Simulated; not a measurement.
# Rh4O7FZn2, r2SCAN: a self-consistent calculation at fixed positions

Program: an electronic-structure code (development build), plane waves with its own PAW datasets. The cell is a crystal's, with a point defect. It was generated, and needn't be a real material.

## Input

Lengths are in Å, energies in eV and positions fractional. Keys for the starting density, mixing and convergence are left out.

```yaml
crystal:
  lattice:
    - [-0.004077, 4.356272, 4.397675]
    - [4.439538, -0.032083, 4.425681]
    - [4.415854, 4.360594, -0.008399]
  atoms:
    - { symbol: Rh, position: [0.626212, 0.615703, 0.631311] }
    - { symbol: Rh, position: [0.118883, 0.634089, 0.626672] }
    - { symbol: Rh, position: [0.614949, 0.643763, 0.117258] }
    - { symbol: Rh, position: [0.615215, 0.132949, 0.627622] }
    - { symbol: O, position: [0.374173, 0.380711, 0.38913] }
    - { symbol: O, position: [0.393497, 0.862345, 0.875584] }
    - { symbol: O, position: [0.376171, 0.387209, 0.852805] }
    - { symbol: F, position: [0.864505, 0.401521, 0.861982] }
    - { symbol: O, position: [0.855091, 0.379968, 0.384738] }
    - { symbol: O, position: [0.866672, 0.866051, 0.874833] }
    - { symbol: O, position: [0.38561, 0.864456, 0.373505] }
    - { symbol: O, position: [0.870176, 0.870788, 0.382137] }
    - { symbol: Zn, position: [0.996593, 0.997928, 0.003902] }
    - { symbol: Zn, position: [0.262474, 0.247654, 0.248551] }
kpoints:
  mp_grid: { grid: [4, 4, 4], shift: [0.5, 0.0, 0.0] }
magnetization:
  spin_polarized: false
scf:
  occupations: { method: fermi_dirac }
  lower_state_search: "off"
hamiltonian:
  pseudopotentials: { kind: paw }
  xc: r2scan
basis:
  ecutwfc: 500
```

## Result

- Free energy: -37094.7914 eV per cell, -2649.6280 eV per atom (its zero depends on the PAW datasets)
- Energy extrapolated to zero smearing: -37094.7166 eV per cell
- Valence electrons: 141
- k-points at the start of the run: 32
- Spin: not polarised

Electrons near each atom are the smooth valence density's integral over a sphere (radii in Å: Rh 1.40, O 0.95, F 0.96, Zn 1.40). The spheres may overlap, only waves up to 11 Å⁻¹ are summed, and the values aren't ionic charges.

| Atom | Electrons |
|---|---|
| Rh 1 | 16.20 |
| Rh 2 | 16.17 |
| Rh 3 | 16.22 |
| Rh 4 | 16.14 |
| O 5 | 5.64 |
| O 6 | 5.65 |
| O 7 | 5.65 |
| F 8 | 6.77 |
| O 9 | 5.61 |
| O 10 | 5.64 |
| O 11 | 5.61 |
| O 12 | 5.62 |
| Zn 13 | 11.54 |
| Zn 14 | 11.56 |

Long-wave Fourier components of the smooth valence density, as its integral over the cell times exp(-iG·r), in electrons:

| h k l | d, Å | Re | Im |
|---|---|---|---|
| 0 1 0 | 5.120 | -11.6 | 12.1 |
| 0 0 1 | 5.084 | -9.53 | 12.8 |
| 1 0 0 | 5.077 | -12.4 | 11.6 |
| 1 1 1 | 5.071 | -10.5 | -11.2 |
| 0 1 1 | 4.430 | 1.70 | -1.29 |
| 1 1 0 | 4.416 | -0.55 | 0.14 |
| 1 0 1 | 4.374 | -2.00 | 1.45 |
| 1 2 1 | 3.134 | 16.3 | -1.71 |
| 1 -1 0 | 3.122 | 16.3 | -1.73 |
| 0 1 -1 | 3.121 | 16.5 | 5.90 |
| 1 0 -1 | 3.120 | 18.0 | 0.38 |
| 1 1 2 | 3.103 | 18.1 | -1.53 |
| 2 1 1 | 3.095 | 17.9 | 0.42 |
| 0 2 1 | 2.677 | 20.2 | 22.0 |

This state isn't known to be the ground state.
